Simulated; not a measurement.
# Lu2Br4, PBE: a self-consistent calculation at fixed positions

Program: an electronic-structure code (development build), plane waves with its own PAW datasets. The cell is a known structure type with other elements put in, then strained and with its atoms displaced. It was generated, and needn't be a real material.

## Input

Lengths are in Å, energies in eV and positions fractional. Keys for the starting density, mixing and convergence are left out.

```yaml
crystal:
  lattice:
    - [6.398352, 0.078174, 0.11584]
    - [0.080555, 6.53192, -0.084745]
    - [0.077969, -0.055355, 4.406693]
  atoms:
    - { symbol: Lu, position: [0.987468, 0.994468, 0.007884] }
    - { symbol: Lu, position: [0.548626, 0.505561, 0.492842] }
    - { symbol: Br, position: [0.263049, 0.319031, 0.060628] }
    - { symbol: Br, position: [0.723373, 0.645336, 0.01585] }
    - { symbol: Br, position: [0.750938, 0.154941, 0.522578] }
    - { symbol: Br, position: [0.214105, 0.815684, 0.470052] }
kpoints:
  mp_grid: { grid: [3, 3, 4], shift: [0.0, 0.5, 0.0] }
magnetization:
  spin_polarized: false
scf:
  occupations: { method: fermi_dirac, width: 0.111 }
  lower_state_search: "off"
hamiltonian:
  pseudopotentials: { kind: paw }
  xc: pbe
basis:
  ecutwfc: 420
```

## Result

- Free energy: -40604.5245 eV per cell, -6767.4207 eV per atom (its zero depends on the PAW datasets)
- Energy extrapolated to zero smearing: -40604.4040 eV per cell
- Valence electrons: 78
- k-points at the start of the run: 19
- Spin: not polarised

Electrons near each atom are the smooth valence density's integral over a sphere (radii in Å: Lu 1.40, Br 1.40). The spheres may overlap, only waves up to 11 Å⁻¹ are summed, and the values aren't ionic charges.

| Atom | Electrons |
|---|---|
| Lu 1 | 22.83 |
| Lu 2 | 22.96 |
| Br 3 | 6.10 |
| Br 4 | 6.23 |
| Br 5 | 6.20 |
| Br 6 | 6.13 |

Long-wave Fourier components of the smooth valence density, as its integral over the cell times exp(-iG·r), in electrons:

| h k l | d, Å | Re | Im |
|---|---|---|---|
| 0 1 0 | 6.529 | -0.41 | 1.37 |
| 1 0 0 | 6.394 | 0.85 | 8.53 |
| 1 1 0 | 4.627 | 41.2 | -3.94 |
| 1 -1 0 | 4.511 | 41.1 | -5.36 |
| 0 0 1 | 4.403 | -0.25 | -4.39 |
| 0 1 -1 | 3.696 | 30.3 | -1.37 |
| 1 0 1 | 3.690 | 33.2 | -4.26 |
| 0 1 1 | 3.607 | 30.5 | 0.21 |
| 1 0 -1 | 3.567 | 36.7 | -4.02 |
| 0 2 0 | 3.264 | 29.5 | -1.32 |
| 1 -1 1 | 3.222 | 10.9 | 2.20 |
| 1 1 1 | 3.202 | -9.71 | 5.31 |
| 2 0 0 | 3.197 | 19.9 | -9.39 |
| 1 1 -1 | 3.178 | -9.21 | 6.54 |

This state isn't known to be the ground state.
